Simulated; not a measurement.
# Mo8Na4, a composed functional: a self-consistent calculation at fixed positions

Program: an electronic-structure code (development build), plane waves with its own PAW datasets. The cell is a known structure type with other elements put in, at an estimated volume. It was generated, and needn't be a real material.

## Input

Lengths are in Å, energies in eV and positions fractional. Keys for the starting density, mixing and convergence are left out.

```yaml
crystal:
  lattice:
    - [5.889686, 0.0, 0.0]
    - [0.0, 6.376082, 0.0]
    - [-0.894477, 0.0, 6.013794]
  atoms:
    - { symbol: Mo, position: [0.401, 0.109, 0.216] }
    - { symbol: Mo, position: [0.599, 0.609, 0.284] }
    - { symbol: Mo, position: [0.599, 0.891, 0.784] }
    - { symbol: Mo, position: [0.401, 0.391, 0.716] }
    - { symbol: Na, position: [0.214, 0.447, 0.305] }
    - { symbol: Na, position: [0.786, 0.947, 0.195] }
    - { symbol: Na, position: [0.786, 0.553, 0.695] }
    - { symbol: Na, position: [0.214, 0.053, 0.805] }
    - { symbol: Mo, position: [0.923, 0.27, 0.005] }
    - { symbol: Mo, position: [0.077, 0.77, 0.495] }
    - { symbol: Mo, position: [0.077, 0.73, 0.995] }
    - { symbol: Mo, position: [0.923, 0.23, 0.505] }
kpoints:
  mp_grid: { grid: [3, 3, 3], shift: [0.5, 0.5, 0.5] }
magnetization:
  spin_polarized: false
scf:
  occupations: { method: fermi_dirac, width: 0.0918 }
  lower_state_search: "off"
hamiltonian:
  pseudopotentials: { kind: paw }
  xc: { exchange: { slater: 0.66, rpw86: 0.34 }, correlation: lda }
basis:
  ecutwfc: 420
```

## Result

- Free energy: -45181.4048 eV per cell, -3765.1171 eV per atom (its zero depends on the PAW datasets)
- Energy extrapolated to zero smearing: -45181.1779 eV per cell
- Valence electrons: 148
- k-points at the start of the run: 10
- Spin: not polarised

Electrons near each atom are the smooth valence density's integral over a sphere (radii in Å: Mo 1.40, Na 1.40). The spheres may overlap, only waves up to 11 Å⁻¹ are summed, and the values aren't ionic charges.

| Atom | Electrons |
|---|---|
| Mo 1 | 12.26 |
| Mo 2 | 12.26 |
| Mo 3 | 12.26 |
| Mo 4 | 12.26 |
| Na 5 | 9.19 |
| Na 6 | 9.19 |
| Na 7 | 9.19 |
| Na 8 | 9.19 |
| Mo 9 | 12.38 |
| Mo 10 | 12.38 |
| Mo 11 | 12.38 |
| Mo 12 | 12.38 |

Long-wave Fourier components of the smooth valence density, as its integral over the cell times exp(-iG·r), in electrons:

| h k l | d, Å | Re | Im |
|---|---|---|---|
| 1 0 0 | 5.826 | 10.7 | 0.00 |
| 0 1 1 | 4.375 | 11.4 | 0.00 |
| 0 1 -1 | 4.375 | 11.4 | 0.00 |
| 1 1 0 | 4.301 | -5.86 | 0.00 |
| 1 -1 0 | 4.301 | 5.86 | 0.00 |
| 1 1 -1 | 3.693 | -15.5 | 0.00 |
| 1 -1 -1 | 3.693 | -15.5 | 0.00 |
| 1 1 1 | 3.331 | 2.51 | 0.00 |
| 1 -1 1 | 3.331 | 2.51 | 0.00 |
| 0 2 0 | 3.188 | -3.76 | 0.00 |
| 0 0 2 | 3.007 | -17.6 | 0.00 |
| 2 0 0 | 2.913 | 2.87 | 0.00 |
| 1 0 -2 | 2.848 | 32.6 | 0.00 |
| 0 2 1 | 2.817 | -12.1 | 0.00 |

This state isn't known to be the ground state.
